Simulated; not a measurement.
# Pt12Hf4, a composed functional: a self-consistent calculation at fixed positions

Program: an electronic-structure code (development build), plane waves with its own PAW datasets. The cell is a known structure type with other elements put in, then strained and with its atoms displaced. It was generated, and needn't be a real material.

## Input

Lengths are in Å, energies in eV and positions fractional. Keys for the starting density, mixing and convergence are left out.

```yaml
crystal:
  lattice:
    - [2.850224, 4.898146, -0.037797]
    - [-2.834784, 4.889232, 0.000479]
    - [-0.062882, -0.035397, 9.293081]
  atoms:
    - { symbol: Pt, position: [0.507367, 0.488532, 0.022231] }
    - { symbol: Pt, position: [0.433194, 0.040676, 0.517301] }
    - { symbol: Pt, position: [0.056673, 0.422418, 0.002911] }
    - { symbol: Pt, position: [0.592437, 0.443139, 0.514791] }
    - { symbol: Pt, position: [0.445233, 0.01536, 0.002838] }
    - { symbol: Pt, position: [0.998678, 0.511182, 0.511264] }
    - { symbol: Pt, position: [0.84058, 0.912291, 0.234606] }
    - { symbol: Pt, position: [0.175708, 0.673055, 0.735958] }
    - { symbol: Pt, position: [0.309803, 0.833254, 0.260818] }
    - { symbol: Pt, position: [0.138966, 0.104186, 0.751711] }
    - { symbol: Pt, position: [0.860244, 0.314009, 0.250091] }
    - { symbol: Pt, position: [0.728609, 0.134825, 0.719395] }
    - { symbol: Hf, position: [0.336144, 0.331228, 0.219081] }
    - { symbol: Hf, position: [0.628203, 0.740772, 0.781742] }
    - { symbol: Hf, position: [0.085917, 0.90667, 0.971191] }
    - { symbol: Hf, position: [0.014198, 0.01219, 0.457066] }
kpoints:
  mp_grid: { grid: [4, 4, 2], shift: [0.0, 0.5, 0.0] }
magnetization:
  spin_polarized: false
scf:
  occupations: { method: fermi_dirac }
  lower_state_search: "off"
hamiltonian:
  pseudopotentials: { kind: paw }
  xc: { exchange: rpw86, correlation: pbe }
basis:
  ecutwfc: 420
```

## Result

- Free energy: -214383.5637 eV per cell, -13398.9727 eV per atom (its zero depends on the PAW datasets)
- Energy extrapolated to zero smearing: -214383.4807 eV per cell
- Valence electrons: 320
- k-points at the start of the run: 16
- Spin: not polarised

Electrons near each atom are the smooth valence density's integral over a sphere (radii in Å: Pt 1.40, Hf 1.40). The spheres may overlap, only waves up to 11 Å⁻¹ are summed, and the values aren't ionic charges.

| Atom | Electrons |
|---|---|
| Pt 1 | 17.34 |
| Pt 2 | 17.19 |
| Pt 3 | 17.50 |
| Pt 4 | 17.29 |
| Pt 5 | 17.69 |
| Pt 6 | 17.12 |
| Pt 7 | 17.47 |
| Pt 8 | 17.41 |
| Pt 9 | 17.41 |
| Pt 10 | 17.83 |
| Pt 11 | 17.48 |
| Pt 12 | 17.57 |
| Hf 13 | 24.47 |
| Hf 14 | 24.27 |
| Hf 15 | 24.74 |
| Hf 16 | 24.86 |

Long-wave Fourier components of the smooth valence density, as its integral over the cell times exp(-iG·r), in electrons:

| h k l | d, Å | Re | Im |
|---|---|---|---|
| 0 0 1 | 9.292 | 6.05 | -0.80 |
| 1 0 0 | 4.922 | 14.5 | -23.3 |
| 0 1 0 | 4.909 | 29.7 | -4.00 |
| 1 1 0 | 4.894 | 23.8 | -11.0 |
| 0 0 2 | 4.646 | -0.71 | -2.25 |
| 1 0 -1 | 4.378 | 2.15 | -16.7 |
| 0 1 1 | 4.355 | -32.0 | 20.9 |
| 1 1 -1 | 4.343 | -21.8 | 9.20 |
| 0 1 -1 | 4.327 | 23.2 | 4.87 |
| 1 0 1 | 4.322 | -22.1 | -23.5 |
| 1 1 1 | 4.316 | 8.40 | -2.47 |
| 1 0 -2 | 3.405 | 11.1 | -31.2 |
| 0 1 2 | 3.388 | -24.2 | 12.1 |
| 1 1 -2 | 3.382 | -19.0 | -21.4 |

This state isn't known to be the ground state.
